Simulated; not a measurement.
# PdSr2O3, a composed functional: a self-consistent calculation at fixed positions

Program: an electronic-structure code (development build), plane waves with its own PAW datasets. The cell is strained, with displaced atoms. It was generated, and needn't be a real material.

## Input

Lengths are in Å, energies in eV and positions fractional. Keys for the starting density, mixing and convergence are left out.

```yaml
crystal:
  lattice:
    - [-0.038675, 4.081683, 0.053377]
    - [3.62408, -0.034324, -0.017389]
    - [1.824294, 1.937618, -6.556142]
  atoms:
    - { symbol: Pd, position: [0.431719, 0.996311, 0.995021] }
    - { symbol: Sr, position: [0.087501, 0.576421, 0.706556] }
    - { symbol: Sr, position: [0.822741, 0.331092, 0.31537] }
    - { symbol: O, position: [0.340551, 0.89898, 0.323807] }
    - { symbol: O, position: [0.662819, 0.212146, 0.639417] }
    - { symbol: O, position: [0.051948, 0.092454, 0.959822] }
kpoints:
  mp_grid: { grid: [5, 5, 3], shift: [0.5, 0.0, 0.5] }
magnetization:
  spin_polarized: false
scf:
  occupations: { method: gaussian, width: 0.0482 }
  lower_state_search: "off"
hamiltonian:
  pseudopotentials: { kind: paw }
  xc: { exchange: r2scan, correlation: pbe }
basis:
  ecutwfc: 500
```

## Result

- Free energy: -15803.2406 eV per cell, -2633.8734 eV per atom (its zero depends on the PAW datasets)
- Energy extrapolated to zero smearing: -15803.2406 eV per cell
- Valence electrons: 56
- k-points at the start of the run: 38
- Spin: not polarised

Electrons near each atom are the smooth valence density's integral over a sphere (radii in Å: Pd 1.40, Sr 1.40, O 0.95). The spheres may overlap, only waves up to 11 Å⁻¹ are summed, and the values aren't ionic charges.

| Atom | Electrons |
|---|---|
| Pd 1 | 17.91 |
| Sr 2 | 8.24 |
| Sr 3 | 8.20 |
| O 4 | 5.61 |
| O 5 | 5.68 |
| O 6 | 5.96 |

Long-wave Fourier components of the smooth valence density, as the integral over the cell of the density times exp(-iG·r), in electrons:

| h k l | d, Å | Re | Im |
|---|---|---|---|
| 0 0 1 | 6.572 | 9.98 | 1.60 |
| 1 0 0 | 3.926 | -5.27 | -5.02 |
| 1 0 1 | 3.868 | -5.92 | -5.66 |
| 0 1 1 | 3.502 | 16.7 | -2.81 |
| 0 1 0 | 3.485 | 14.5 | -6.59 |
| 0 0 2 | 3.286 | 4.80 | 3.26 |
| 1 0 -1 | 3.026 | -5.95 | -11.2 |
| 1 0 2 | 2.948 | -5.90 | -3.96 |
| 0 1 2 | 2.805 | 15.1 | 2.94 |
| 0 1 -1 | 2.780 | 13.1 | 3.24 |
| 1 -1 0 | 2.735 | -22.1 | -5.88 |
| 1 1 1 | 2.684 | -20.8 | -9.13 |
| 1 -1 -1 | 2.547 | 2.11 | -2.40 |
| 1 -1 1 | 2.503 | 0.29 | -0.51 |

This state isn't known to be the ground state.
